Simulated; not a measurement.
# Se3LuB, r2SCAN: a self-consistent calculation at fixed positions

Program: an electronic-structure code (development build), plane waves with its own PAW datasets. The cell is a known structure type with other elements put in, then strained and with its atoms displaced. It was generated, and needn't be a real material.

## Input

Lengths are in Å, energies in eV and positions fractional. Keys for the starting density, mixing and convergence are left out.

```yaml
crystal:
  lattice:
    - [4.512422, -0.001913, 0.002083]
    - [-0.001913, 4.510677, 0.001954]
    - [0.002083, 0.001954, 4.516881]
  atoms:
    - { symbol: Se, position: [0.005279, 0.484341, 0.466389] }
    - { symbol: Se, position: [0.488902, 0.972758, 0.511218] }
    - { symbol: Se, position: [0.478675, 0.43665, 0.988055] }
    - { symbol: Lu, position: [0.98284, 0.996953, 0.9887] }
    - { symbol: B, position: [0.527172, 0.499665, 0.493392] }
kpoints:
  mp_grid: { grid: [4, 4, 4], shift: [0.5, 0.5, 0.0] }
magnetization:
  spin_polarized: false
scf:
  occupations: { method: fermi_dirac }
  lower_state_search: "off"
hamiltonian:
  pseudopotentials: { kind: paw }
  xc: r2scan
basis:
  ecutwfc: 500
```

## Result

- Free energy: -31335.6606 eV per cell, -6267.1321 eV per atom (its zero depends on the PAW datasets)
- Energy extrapolated to zero smearing: -31335.6180 eV per cell
- Valence electrons: 76
- k-points at the start of the run: 32
- Spin: not polarised

Electrons near each atom are the smooth valence density's integral over a sphere (radii in Å: Se 1.40, Lu 1.40, B 1.15). The spheres may overlap, only waves up to 11 Å⁻¹ are summed, and the values aren't ionic charges.

| Atom | Electrons |
|---|---|
| Se 1 | 15.24 |
| Se 2 | 15.23 |
| Se 3 | 15.22 |
| Lu 4 | 22.63 |
| B 5 | 2.70 |

Long-wave Fourier components of the smooth valence density, as its integral over the cell times exp(-iG·r), in electrons:

| h k l | d, Å | Re | Im |
|---|---|---|---|
| 0 0 1 | 4.517 | 5.41 | 0.52 |
| 1 0 0 | 4.512 | 5.21 | -0.58 |
| 0 1 0 | 4.511 | 6.06 | -3.85 |
| 1 0 1 | 3.194 | 7.81 | -1.48 |
| 0 1 1 | 3.193 | 8.40 | -1.28 |
| 1 -1 0 | 3.192 | 7.35 | 1.02 |
| 1 0 -1 | 3.191 | 7.87 | 4.01 |
| 0 1 -1 | 3.190 | 8.50 | -8.68 |
| 1 1 0 | 3.189 | 6.32 | 4.23 |
| 1 1 1 | 2.607 | 41.7 | 13.2 |
| 1 -1 1 | 2.607 | 43.7 | -0.13 |
| 1 -1 -1 | 2.607 | 43.2 | -6.42 |
| 1 1 -1 | 2.603 | 42.7 | 7.05 |
| 0 0 2 | 2.258 | 39.9 | 5.70 |

This state isn't known to be the ground state.
